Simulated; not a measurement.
# F12Sb2Co, a composed functional: a self-consistent calculation at fixed positions

Program: an electronic-structure code (development build), plane waves with its own PAW datasets. The cell is a crystal's, with a point defect. It was generated, and needn't be a real material. It carries a charge of +2 e.

## Input

Lengths are in Å, energies in eV and positions fractional. Keys for the starting density, mixing and convergence are left out.

```yaml
crystal:
  lattice:
    - [5.200204, 0.009124, -0.010942]
    - [2.580951, 4.940879, -0.017721]
    - [0.116192, 2.681508, 8.539722]
  atoms:
    - { symbol: F, position: [0.947376, 0.243017, 0.560009] }
    - { symbol: F, position: [0.039548, 0.772145, 0.432445] }
    - { symbol: F, position: [0.979374, 0.248821, 0.857701] }
    - { symbol: F, position: [0.033075, 0.751735, 0.14347] }
    - { symbol: Sb, position: [0.233266, 0.995914, 0.760149] }
    - { symbol: Sb, position: [0.777838, 0.017096, 0.233099] }
    - { symbol: F, position: [0.520143, 0.766572, 0.93357] }
    - { symbol: F, position: [0.480505, 0.223588, 0.071353] }
    - { symbol: Co, position: [0.504533, 0.504765, 0.500801] }
    - { symbol: F, position: [0.474566, 0.788435, 0.628338] }
    - { symbol: F, position: [0.531589, 0.219436, 0.371188] }
    - { symbol: F, position: [0.039944, 0.764539, 0.790376] }
    - { symbol: F, position: [0.937937, 0.249874, 0.196691] }
    - { symbol: F, position: [0.398907, 0.245014, 0.685021] }
    - { symbol: F, position: [0.592639, 0.775826, 0.314664] }
kpoints:
  mp_grid: { grid: [4, 4, 2], shift: [0.5, 0.0, 0.0] }
magnetization:
  spin_polarized: false
scf:
  occupations: { method: fermi_dirac, width: 0.037 }
  lower_state_search: "off"
hamiltonian:
  pseudopotentials: { kind: paw }
  xc: { exchange: r2scan, correlation: pbesol }
total_charge: 2
basis:
  ecutwfc: 500
```

## Result

- Free energy: -27888.1991 eV per cell, -1859.2133 eV per atom (its zero depends on the PAW datasets)
- Energy extrapolated to zero smearing: -27888.1481 eV per cell
- Valence electrons: 129
- k-points at the start of the run: 16
- Spin: not polarised

Electrons near each atom are the smooth valence density's integral over a sphere (radii in Å: F 0.96, Sb 1.40, Co 1.39). The spheres may overlap, only waves up to 11 Å⁻¹ are summed, and the values aren't ionic charges.

| Atom | Electrons |
|---|---|
| F 1 | 6.69 |
| F 2 | 6.70 |
| F 3 | 6.70 |
| F 4 | 6.70 |
| Sb 5 | 13.94 |
| Sb 6 | 14.27 |
| F 7 | 6.66 |
| F 8 | 6.70 |
| Co 9 | 15.64 |
| F 10 | 6.73 |
| F 11 | 6.71 |
| F 12 | 6.62 |
| F 13 | 6.73 |
| F 14 | 6.73 |
| F 15 | 6.69 |

Long-wave Fourier components of the smooth valence density, as the integral over the cell of the density times exp(-iG·r), in electrons:

| h k l | d, Å | Re | Im |
|---|---|---|---|
| 0 0 1 | 8.547 | -16.0 | -0.29 |
| 0 1 1 | 4.770 | 13.0 | -1.14 |
| 0 1 0 | 4.713 | 15.5 | -0.69 |
| 1 0 0 | 4.564 | -9.73 | 1.15 |
| 1 1 0 | 4.542 | 18.1 | -0.93 |
| 1 1 1 | 4.295 | 14.6 | -1.57 |
| 0 0 2 | 4.273 | -12.5 | -1.70 |
| 1 0 -1 | 4.268 | -13.6 | -0.02 |
| 1 0 1 | 3.821 | 42.6 | -0.71 |
| 1 1 -1 | 3.777 | -41.2 | 2.49 |
| 0 1 2 | 3.772 | -42.2 | 0.51 |
| 0 1 -1 | 3.690 | 14.5 | -0.25 |
| 1 1 2 | 3.384 | 15.2 | -2.48 |
| 1 0 -2 | 3.349 | -17.4 | 0.82 |

This state isn't known to be the ground state. Spin polarisation was switched off, and a magnetic state may lie much lower.
